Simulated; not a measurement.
# PuSb, a composed functional: a self-consistent calculation at fixed positions

Program: an electronic-structure code (development build), plane waves with its own PAW datasets. The cell matches entry 1537951 of the Crystallography Open Database, at 1.055 times its volume per atom.

## Input

Lengths are in Å, energies in eV and positions fractional. Keys for the starting density, mixing and convergence are left out.

```yaml
crystal:
  lattice:
    - [0.0, 3.168438, 3.168438]
    - [3.168438, 0.0, 3.168438]
    - [3.168438, 3.168438, 0.0]
  atoms:
    - { symbol: Pu, position: [0.0, 0.0, 0.0] }
    - { symbol: Sb, position: [0.5, 0.5, 0.5] }
kpoints:
  mp_grid: { grid: [3, 3, 3], shift: [0, 0, 0] }
magnetization:
  spin_polarized: false
scf:
  occupations: { method: fermi_dirac }
hamiltonian:
  pseudopotentials: { kind: paw }
  xc: { exchange: pbe, correlation: pbe, exx: { coeff: 0.136 } }
basis:
  ecutwfc: 420
```

## Result

The hybrid ran on the mesh above. Its free energy and density were then corrected to a 5×5×5 mesh, by adding the change that a PBE run showed between the two meshes.

- Free energy: -21553.0366 eV per cell, -10776.5183 eV per atom (its zero depends on the PAW datasets)
- Valence electrons: 31
- Spin: not polarised

Electrons near each atom are the smooth valence density's integral over a sphere (radii in Å: Pu 1.40, Sb 1.40). The spheres may overlap, only waves up to 11 Å⁻¹ are summed, and the values aren't ionic charges.

| Atom | Electrons |
|---|---|
| Pu 1 | 13.14 |
| Sb 2 | 13.29 |

Long-wave Fourier components of the smooth valence density, as the integral over the cell of the density times exp(-iG·r), in electrons:

| h k l | d, Å | Re | Im |
|---|---|---|---|
| 0 0 1 | 3.659 | -1.14 | 0.00 |
| 0 1 0 | 3.659 | -1.13 | 0.00 |
| 1 0 0 | 3.659 | -1.15 | 0.00 |
| 1 1 1 | 3.659 | -1.13 | 0.00 |
| 0 1 1 | 3.168 | 17.2 | 0.00 |
| 1 0 1 | 3.168 | 17.2 | 0.00 |
| 1 1 0 | 3.168 | 17.2 | 0.00 |
| 1 2 1 | 2.240 | 11.2 | 0.00 |
| 2 1 1 | 2.240 | 11.3 | 0.00 |
| 0 1 -1 | 2.240 | 11.3 | 0.00 |
| 1 0 -1 | 2.240 | 11.3 | 0.00 |
| 1 1 2 | 2.240 | 11.3 | 0.00 |
| 1 -1 0 | 2.240 | 11.3 | 0.00 |
| 0 1 2 | 1.911 | -2.28 | 0.00 |

A later search on this cell and these settings reached a state 11 meV per atom lower, so the state above isn't the ground state.
